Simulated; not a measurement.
# FHg, PBE: a self-consistent calculation at fixed positions

Program: an electronic-structure code (development build), plane waves with its own PAW datasets. The cell is a known structure type with other elements put in, then strained and with its atoms displaced. It was generated, and needn't be a real material.

## Input

Lengths are in Å, energies in eV and positions fractional. Keys for the starting density, mixing and convergence are left out.

```yaml
crystal:
  lattice:
    - [0.000555, 2.757831, 2.742233]
    - [2.76578, 0.003211, 2.739577]
    - [2.773102, 2.762497, -0.004111]
  atoms:
    - { symbol: F, position: [0.293337, 0.279259, 0.207674] }
    - { symbol: Hg, position: [0.018073, 0.969492, 0.020773] }
kpoints:
  mp_grid: { grid: [6, 6, 6], shift: [0.5, 0.5, 0.0] }
magnetization:
  spin_polarized: false
scf:
  occupations: { method: fermi_dirac }
  lower_state_search: "off"
hamiltonian:
  pseudopotentials: { kind: paw }
  xc: pbe
basis:
  ecutwfc: 420
```

## Result

- Free energy: -14620.5703 eV per cell, -7310.2851 eV per atom (its zero depends on the PAW datasets)
- Energy extrapolated to zero smearing: -14620.5602 eV per cell
- Valence electrons: 27
- k-points at the start of the run: 108
- Spin: not polarised

Electrons near each atom are the smooth valence density's integral over a sphere (radii in Å: F 0.96, Hg 1.40). The spheres may overlap, only waves up to 11 Å⁻¹ are summed, and the values aren't ionic charges.

| Atom | Electrons |
|---|---|
| F 1 | 6.64 |
| Hg 2 | 18.42 |

Long-wave Fourier components of the smooth valence density, as its integral over the cell times exp(-iG·r), in electrons:

| h k l | d, Å | Re | Im |
|---|---|---|---|
| 0 0 1 | 3.189 | 14.5 | -7.10 |
| 1 1 1 | 3.183 | 14.1 | 4.81 |
| 1 0 0 | 3.182 | 11.5 | -6.88 |
| 0 1 0 | 3.178 | 11.8 | -3.03 |
| 0 1 1 | 2.769 | 6.46 | 0.28 |
| 1 0 1 | 2.759 | 6.10 | -2.77 |
| 1 1 0 | 2.743 | 6.89 | 3.16 |
| 1 1 2 | 1.957 | 11.3 | -1.09 |
| 1 -1 0 | 1.952 | 11.1 | -2.62 |
| 1 0 -1 | 1.951 | 10.8 | -1.83 |
| 1 2 1 | 1.946 | 11.0 | -0.35 |
| 0 1 -1 | 1.946 | 10.6 | 0.72 |
| 2 1 1 | 1.944 | 10.8 | -2.94 |
| 0 1 2 | 1.670 | 4.53 | 2.55 |

This state isn't known to be the ground state.
